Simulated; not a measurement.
# Co2Se2, PBE: a self-consistent calculation at fixed positions

Program: an electronic-structure code (development build), plane waves with its own PAW datasets. The cell is a known structure type with other elements put in, at an estimated volume. It was generated, and needn't be a real material.

## Input

Lengths are in Å, energies in eV and positions fractional. Keys for the starting density, mixing and convergence are left out.

```yaml
crystal:
  lattice:
    - [5.33990245, 2.66995122, 2.66995122]
    - [2.66995122, 5.33990245, 2.66995122]
    - [2.66995122, 2.66995122, 5.33990245]
  atoms:
    - { symbol: Co, position: [0.0, 0.0, 0.0], spin: 3.0 }
    - { symbol: Co, position: [0.5, 0.5, 0.5], spin: -3.0 }
    - { symbol: Se, position: [0.25, 0.25, 0.25] }
    - { symbol: Se, position: [0.75, 0.75, 0.75] }
kpoints:
  mp_grid: { grid: [6, 6, 6], shift: [0.5, 0.5, 0.5] }
magnetization:
  spin_polarized: true
scf:
  occupations: { method: fermi_dirac, width: 0.0644 }
hamiltonian:
  pseudopotentials: { kind: paw }
  xc: pbe
basis:
  ecutwfc: 420
```

## Result

- Free energy: -21189.6144 eV per cell, -5297.4036 eV per atom (its zero depends on the PAW datasets)
- Energy extrapolated to zero smearing: -21189.5623 eV per cell
- Valence electrons: 66
- k-points at the start of the run: 28
- Spin: collinear
- Total spin moment of the cell: about 0.0 μB

Electrons near each atom are the smooth valence density's integral over a sphere (radii in Å: Co 1.39, Se 1.40). The spheres may overlap, only waves up to 11 Å⁻¹ are summed, and the values aren't ionic charges. The spin moments are the program's own, from other spheres that don't overlap.

| Atom | Electrons | Spin moment, μB |
|---|---|---|
| Co 1 | 16.14 | 2.06 |
| Co 2 | 16.14 | -2.07 |
| Se 3 | 15.03 | 0.00 |
| Se 4 | 15.03 | 0.00 |

Long-wave Fourier components of the smooth valence density, as the integral over the cell of the density times exp(-iG·r), in electrons:

| h k l | d, Å | Re | Im |
|---|---|---|---|
| 0 1 1 | 3.083 | 3.24 | 0.00 |
| 1 0 1 | 3.083 | 3.24 | 0.00 |
| 1 1 0 | 3.083 | 3.24 | 0.00 |
| 2 2 2 | 3.083 | 3.27 | 0.00 |
| 1 1 2 | 2.670 | 43.4 | 0.00 |
| 1 2 1 | 2.670 | 43.4 | 0.00 |
| 2 1 1 | 2.670 | 43.4 | 0.00 |
| 0 1 -1 | 1.888 | 32.9 | 0.00 |
| 1 0 -1 | 1.888 | 32.9 | 0.00 |
| 1 -1 0 | 1.888 | 32.9 | 0.00 |
| 3 2 3 | 1.888 | 33.0 | 0.00 |
| 3 3 2 | 1.888 | 33.0 | 0.00 |
| 2 3 3 | 1.888 | 33.0 | 0.00 |
| 0 0 2 | 1.610 | 3.24 | 0.00 |

This state isn't known to be the ground state.
